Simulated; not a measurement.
# Er2P2, PBE: a self-consistent calculation at fixed positions

Program: an electronic-structure code (development build), plane waves with its own PAW datasets. The cell is a known structure type with other elements put in, at an estimated volume. It was generated, and needn't be a real material.

## Input

Lengths are in Å, energies in eV and positions fractional. Keys for the starting density, mixing and convergence are left out.

```yaml
crystal:
  lattice:
    - [0.0, 3.599987, 0.0]
    - [3.599987, 0.0, 0.0]
    - [1.799994, 1.799994, -6.156735]
  atoms:
    - { symbol: Er, position: [0.0, 0.0, 0.0] }
    - { symbol: Er, position: [0.75, 0.25, 0.5] }
    - { symbol: P, position: [0.5, 0.5, 0.0] }
    - { symbol: P, position: [0.25, 0.75, 0.5] }
kpoints:
  mp_grid: { grid: [5, 5, 3], shift: [0.5, 0.5, 0.5] }
magnetization:
  spin_polarized: false
scf:
  occupations: { method: methfessel_paxton, width: 0.2183 }
  lower_state_search: "off"
hamiltonian:
  pseudopotentials: { kind: paw }
  xc: pbe
basis:
  ecutwfc: 420
```

## Result

- Free energy: -25685.5160 eV per cell, -6421.3790 eV per atom (its zero depends on the PAW datasets)
- Energy extrapolated to zero smearing: -25685.4788 eV per cell
- Valence electrons: 54
- k-points at the start of the run: 24
- Spin: not polarised

Electrons near each atom are the smooth valence density's integral over a sphere (radii in Å: Er 1.40, P 1.39). The spheres may overlap, only waves up to 11 Å⁻¹ are summed, and the values aren't ionic charges.

| Atom | Electrons |
|---|---|
| Er 1 | 20.31 |
| Er 2 | 20.31 |
| P 3 | 4.76 |
| P 4 | 4.76 |

Long-wave Fourier components of the smooth valence density, as its integral over the cell times exp(-iG·r), in electrons:

| h k l | d, Å | Re | Im |
|---|---|---|---|
| 0 1 1 | 3.455 | 13.4 | 13.4 |
| 1 0 1 | 3.455 | 13.4 | -13.4 |
| 0 1 0 | 3.455 | 13.4 | -13.4 |
| 1 0 0 | 3.455 | 13.4 | 13.4 |
| 0 0 2 | 3.078 | 33.9 | 0.00 |
| 0 1 2 | 2.707 | 12.1 | -12.1 |
| 1 0 2 | 2.707 | 12.1 | 12.1 |
| 0 1 -1 | 2.707 | 12.1 | 12.1 |
| 1 0 -1 | 2.707 | 12.1 | -12.1 |
| 1 1 0 | 2.352 | 25.7 | 0.00 |
| 1 1 2 | 2.352 | 25.7 | 0.00 |
| 1 -1 1 | 2.352 | 25.7 | 0.00 |
| 1 -1 -1 | 2.352 | 25.7 | 0.00 |
| 0 1 3 | 2.033 | 10.1 | 10.1 |

This state isn't known to be the ground state.
